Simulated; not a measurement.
# Ir2Cl2F2, PBE: a self-consistent calculation at fixed positions

Program: an electronic-structure code (development build), plane waves with its own PAW datasets. The cell is a known structure type with other elements put in, at an estimated volume. It was generated, and needn't be a real material.

## Input

Lengths are in Å, energies in eV and positions fractional. Keys for the starting density, mixing and convergence are left out.

```yaml
crystal:
  lattice:
    - [3.663203, 0.0, 0.0]
    - [0.0, 3.663203, 0.0]
    - [0.0, 0.0, 6.413898]
  atoms:
    - { symbol: Ir, position: [0.25, 0.25, 0.1962] }
    - { symbol: Ir, position: [0.75, 0.75, 0.8038] }
    - { symbol: Cl, position: [0.25, 0.25, 0.6432] }
    - { symbol: Cl, position: [0.75, 0.75, 0.3568] }
    - { symbol: F, position: [0.75, 0.25, 0.0] }
    - { symbol: F, position: [0.25, 0.75, 0.0] }
kpoints:
  mp_grid: { grid: [5, 5, 3], shift: [0.5, 0.5, 0.0] }
magnetization:
  spin_polarized: false
scf:
  occupations: { method: gaussian, width: 0.0422 }
  lower_state_search: "off"
hamiltonian:
  pseudopotentials: { kind: paw }
  xc: pbe
basis:
  ecutwfc: 420
```

## Result

- Free energy: -27636.6685 eV per cell, -4606.1114 eV per atom (its zero depends on the PAW datasets)
- Energy extrapolated to zero smearing: -27636.6619 eV per cell
- Valence electrons: 62
- k-points at the start of the run: 12
- Spin: not polarised

Electrons near each atom are the smooth valence density's integral over a sphere (radii in Å: Ir 1.40, Cl 1.28, F 0.96). The spheres may overlap, only waves up to 11 Å⁻¹ are summed, and the values aren't ionic charges.

| Atom | Electrons |
|---|---|
| Ir 1 | 15.56 |
| Ir 2 | 15.56 |
| Cl 3 | 6.15 |
| Cl 4 | 6.15 |
| F 5 | 6.70 |
| F 6 | 6.70 |

Long-wave Fourier components of the smooth valence density, as its integral over the cell times exp(-iG·r), in electrons:

| h k l | d, Å | Re | Im |
|---|---|---|---|
| 0 0 1 | 6.414 | 15.5 | 0.00 |
| 0 0 2 | 3.207 | -7.13 | 0.00 |
| 0 1 1 | 3.181 | -13.9 | 0.00 |
| 0 1 -1 | 3.181 | 13.9 | 0.00 |
| 1 0 1 | 3.181 | -13.9 | 0.00 |
| 1 0 -1 | 3.181 | 13.9 | 0.00 |
| 1 1 0 | 2.590 | -12.6 | 0.00 |
| 1 -1 0 | 2.590 | 12.6 | 0.00 |
| 0 1 2 | 2.413 | -14.2 | 0.00 |
| 0 1 -2 | 2.413 | 14.2 | 0.00 |
| 1 0 2 | 2.413 | -14.2 | 0.00 |
| 1 0 -2 | 2.413 | 14.2 | 0.00 |
| 1 1 1 | 2.402 | 7.07 | 0.00 |
| 1 1 -1 | 2.402 | 7.07 | 0.00 |

This state isn't known to be the ground state.
